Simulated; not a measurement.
# Ge2Fe2Cr2, a composed functional: a self-consistent calculation at fixed positions

Program: an electronic-structure code (development build), plane waves with its own PAW datasets. The cell is a known structure type with other elements put in, at an estimated volume. It was generated, and needn't be a real material.

## Input

Lengths are in Å, energies in eV and positions fractional. Keys for the starting density, mixing and convergence are left out.

```yaml
crystal:
  lattice:
    - [4.136942, 0.0, 0.0]
    - [-2.068471, 3.582701, 0.0]
    - [0.0, 0.0, 5.201507]
  atoms:
    - { symbol: Ge, position: [0.3333, 0.6667, 0.75] }
    - { symbol: Ge, position: [0.6666, 0.3333, 0.25] }
    - { symbol: Fe, position: [0.3333, 0.6667, 0.25] }
    - { symbol: Fe, position: [0.6666, 0.3333, 0.75] }
    - { symbol: Cr, position: [0.0, 0.0, 0.0] }
    - { symbol: Cr, position: [0.0, 0.0, 0.5] }
kpoints:
  mp_grid: { grid: [3, 3, 2], shift: [0, 0, 0] }
magnetization:
  spin_polarized: false
scf:
  occupations: { method: fermi_dirac }
hamiltonian:
  pseudopotentials: { kind: paw }
  xc:
    exchange: pbe
    correlation: pbe
    exx: [{ coeff: 0.197, omega: 0.96 }, { coeff: 0.092 }]
basis:
  ecutwfc: 420
```

## Result

The hybrid ran on the mesh above. Its free energy and density were then corrected to a 5×5×4 mesh, by adding the change that a PBE run showed between the two meshes.

- Free energy: -24300.1792 eV per cell, -4050.0299 eV per atom (its zero depends on the PAW datasets)
- Valence electrons: 88
- k-points at the start of the run: 8
- Spin: not polarised

Electrons near each atom are the smooth valence density's integral over a sphere (radii in Å: Ge 1.40, Fe 1.40, Cr 1.40). The spheres may overlap, only waves up to 11 Å⁻¹ are summed, and the values aren't ionic charges.

| Atom | Electrons |
|---|---|
| Ge 1 | 13.38 |
| Ge 2 | 13.38 |
| Fe 3 | 16.14 |
| Fe 4 | 16.14 |
| Cr 5 | 13.45 |
| Cr 6 | 13.45 |

Long-wave Fourier components of the smooth valence density, as the integral over the cell of the density times exp(-iG·r), in electrons:

| h k l | d, Å | Re | Im |
|---|---|---|---|
| 0 1 0 | 3.583 | -2.33 | 0.00 |
| 1 0 0 | 3.583 | -2.34 | -0.01 |
| 1 -1 0 | 3.583 | -2.34 | -0.01 |
| 0 1 1 | 2.950 | 3.17 | 0.00 |
| 0 1 -1 | 2.950 | -3.17 | 0.00 |
| 1 0 1 | 2.950 | -3.17 | 0.00 |
| 1 0 -1 | 2.950 | 3.17 | 0.00 |
| 1 -1 1 | 2.950 | 3.17 | 0.00 |
| 1 -1 -1 | 2.950 | -3.17 | 0.00 |
| 0 0 2 | 2.601 | -22.0 | 0.00 |
| 0 1 2 | 2.105 | 30.1 | 0.00 |
| 0 1 -2 | 2.105 | 30.1 | 0.00 |
| 1 0 2 | 2.105 | 30.1 | 0.01 |
| 1 0 -2 | 2.105 | 30.1 | 0.01 |

This state isn't known to be the ground state. Spin polarisation was switched off, and a magnetic state may lie much lower.
